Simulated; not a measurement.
# S6Tl4Sn2, LDA: a self-consistent calculation at fixed positions

Program: an electronic-structure code (development build), plane waves with its own PAW datasets. The cell is a slab in vacuum. It was generated, and needn't be a real material.

## Input

Lengths are in Å, energies in eV and positions fractional. Keys for the starting density, mixing and convergence are left out.

```yaml
crystal:
  lattice:
    - [3.725575, 0.0, 0.0]
    - [0.218844, -7.382776, 0.0]
    - [0.0, 0.0, 27.4593933]
  atoms:
    - { symbol: S, position: [0.835308, 0.036112, 0.46135336] }
    - { symbol: S, position: [0.854119, 0.028452, 0.31326332] }
    - { symbol: Tl, position: [0.34288, 0.803252, 0.38569378] }
    - { symbol: Tl, position: [0.339715, 0.277856, 0.38727902] }
    - { symbol: Tl, position: [0.681089, 0.910229, 0.66768793] }
    - { symbol: Tl, position: [0.295559, 0.293908, 0.52680263] }
    - { symbol: Sn, position: [0.826389, 0.772901, 0.50606388] }
    - { symbol: Sn, position: [0.170671, 0.415849, 0.69045201] }
    - { symbol: S, position: [0.831084, 0.546409, 0.4669752] }
    - { symbol: S, position: [0.86156, 0.522895, 0.30954799] }
    - { symbol: S, position: [0.306401, 0.790515, 0.57419745] }
    - { symbol: S, position: [0.729391, 0.398268, 0.62991637] }
kpoints:
  mp_grid: { grid: [5, 3, 1], shift: [0.0, 0.5, 0.0] }
magnetization:
  spin_polarized: false
scf:
  occupations: { method: fermi_dirac }
  lower_state_search: "off"
hamiltonian:
  pseudopotentials: { kind: paw }
  xc: lda
efield:
  axis: 3
  dipole_correction: true
basis:
  ecutwfc: 420
```

## Result

- Free energy: -61558.5709 eV per cell, -5129.8809 eV per atom (its zero depends on the PAW datasets)
- Energy extrapolated to zero smearing: -61558.4409 eV per cell
- Valence electrons: 116
- k-points at the start of the run: 8
- Spin: not polarised

Electrons near each atom are the smooth valence density's integral over a sphere (radii in Å: S 1.32, Tl 1.40, Sn 1.40). The spheres may overlap, only waves up to 11 Å⁻¹ are summed, and the values aren't ionic charges.

| Atom | Electrons |
|---|---|
| S 1 | 5.27 |
| S 2 | 4.81 |
| Tl 3 | 11.13 |
| Tl 4 | 11.13 |
| Tl 5 | 11.12 |
| Tl 6 | 11.15 |
| Sn 7 | 12.78 |
| Sn 8 | 12.21 |
| S 9 | 5.65 |
| S 10 | 4.77 |
| S 11 | 5.15 |
| S 12 | 5.23 |

Long-wave Fourier components of the smooth valence density, as its integral over the cell times exp(-iG·r), in electrons:

| h k l | d, Å | Re | Im |
|---|---|---|---|
| 0 0 1 | 27.459 | -82.9 | 3.23 |
| 0 0 2 | 13.730 | 17.8 | 2.23 |
| 0 0 3 | 9.153 | 17.9 | -12.1 |
| 0 1 0 | 7.383 | -3.53 | 2.78 |
| 0 1 1 | 7.130 | 2.25 | -10.3 |
| 0 1 -1 | 7.130 | -0.92 | 1.48 |
| 0 0 4 | 6.865 | -5.01 | 13.2 |
| 0 1 2 | 6.502 | 2.88 | 11.8 |
| 0 1 -2 | 6.502 | 3.41 | 1.42 |
| 0 1 3 | 5.747 | -3.18 | -5.94 |
| 0 1 -3 | 5.747 | 0.85 | -5.24 |
| 0 0 5 | 5.492 | -22.3 | 0.68 |
| 0 1 4 | 5.027 | -3.21 | 0.90 |
| 0 1 -4 | 5.027 | -5.66 | 3.64 |

This state isn't known to be the ground state.
